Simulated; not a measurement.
# N8Ni4, r2SCAN: a self-consistent calculation at fixed positions

Program: an electronic-structure code (development build), plane waves with its own PAW datasets. The cell is a known structure type with other elements put in, at an estimated volume. It was generated, and needn't be a real material.

## Input

Lengths are in Å, energies in eV and positions fractional. Keys for the starting density, mixing and convergence are left out.

```yaml
crystal:
  lattice:
    - [4.85683393, 0.0, 0.0]
    - [0.0, 4.91534745, 0.0]
    - [-0.80630083, 0.0, 4.95139015]
  atoms:
    - { symbol: "N", position: [0.07, 0.3317, 0.3447] }
    - { symbol: "N", position: [0.93, 0.8317, 0.1553] }
    - { symbol: "N", position: [0.93, 0.6683, 0.6553] }
    - { symbol: "N", position: [0.07, 0.1683, 0.8447] }
    - { symbol: "N", position: [0.4496, 0.7569, 0.4792] }
    - { symbol: "N", position: [0.5504, 0.2569, 0.0208] }
    - { symbol: "N", position: [0.5504, 0.2431, 0.5208] }
    - { symbol: "N", position: [0.4496, 0.7431, 0.9792] }
    - { symbol: Ni, position: [0.2754, 0.0395, 0.2083] }
    - { symbol: Ni, position: [0.7246, 0.5395, 0.2917] }
    - { symbol: Ni, position: [0.7246, 0.9605, 0.7917] }
    - { symbol: Ni, position: [0.2754, 0.4605, 0.7083] }
kpoints:
  mp_grid: { grid: [4, 4, 4], shift: [0.0, 0.0, 0.5] }
magnetization:
  spin_polarized: false
scf:
  occupations: { method: fermi_dirac }
  lower_state_search: "off"
hamiltonian:
  pseudopotentials: { kind: paw }
  xc: r2scan
basis:
  ecutwfc: 500
```

## Result

- Free energy: -26439.9487 eV per cell, -2203.3291 eV per atom (its zero depends on the PAW datasets)
- Energy extrapolated to zero smearing: -26439.8021 eV per cell
- Valence electrons: 112
- k-points at the start of the run: 24
- Spin: not polarised

Electrons near each atom are the smooth valence density's integral over a sphere (radii in Å: N 1.02, Ni 1.38). The spheres may overlap, only waves up to 11 Å⁻¹ are summed, and the values aren't ionic charges.

| Atom | Electrons |
|---|---|
| N 1 | 4.54 |
| N 2 | 4.54 |
| N 3 | 4.54 |
| N 4 | 4.54 |
| N 5 | 4.52 |
| N 6 | 4.52 |
| N 7 | 4.52 |
| N 8 | 4.52 |
| Ni 9 | 18.32 |
| Ni 10 | 18.32 |
| Ni 11 | 18.32 |
| Ni 12 | 18.32 |

Long-wave Fourier components of the smooth valence density, as its integral over the cell times exp(-iG·r), in electrons:

| h k l | d, Å | Re | Im |
|---|---|---|---|
| 1 0 0 | 4.794 | -10.7 | 0.00 |
| 0 1 1 | 3.488 | 17.8 | 0.00 |
| 0 1 -1 | 3.488 | 17.8 | 0.00 |
| 1 1 0 | 3.432 | -14.6 | 0.00 |
| 1 -1 0 | 3.432 | 14.6 | 0.00 |
| 1 1 -1 | 2.986 | 48.9 | 0.00 |
| 1 -1 -1 | 2.986 | 48.9 | 0.00 |
| 1 1 1 | 2.680 | -43.6 | 0.00 |
| 1 -1 1 | 2.680 | -43.6 | 0.00 |
| 0 0 2 | 2.476 | -35.6 | 0.00 |
| 0 2 0 | 2.458 | 26.3 | 0.00 |
| 2 0 0 | 2.397 | -30.3 | 0.00 |
| 1 0 -2 | 2.360 | 12.2 | 0.00 |
| 0 1 2 | 2.211 | -0.43 | 0.00 |

This state isn't known to be the ground state.
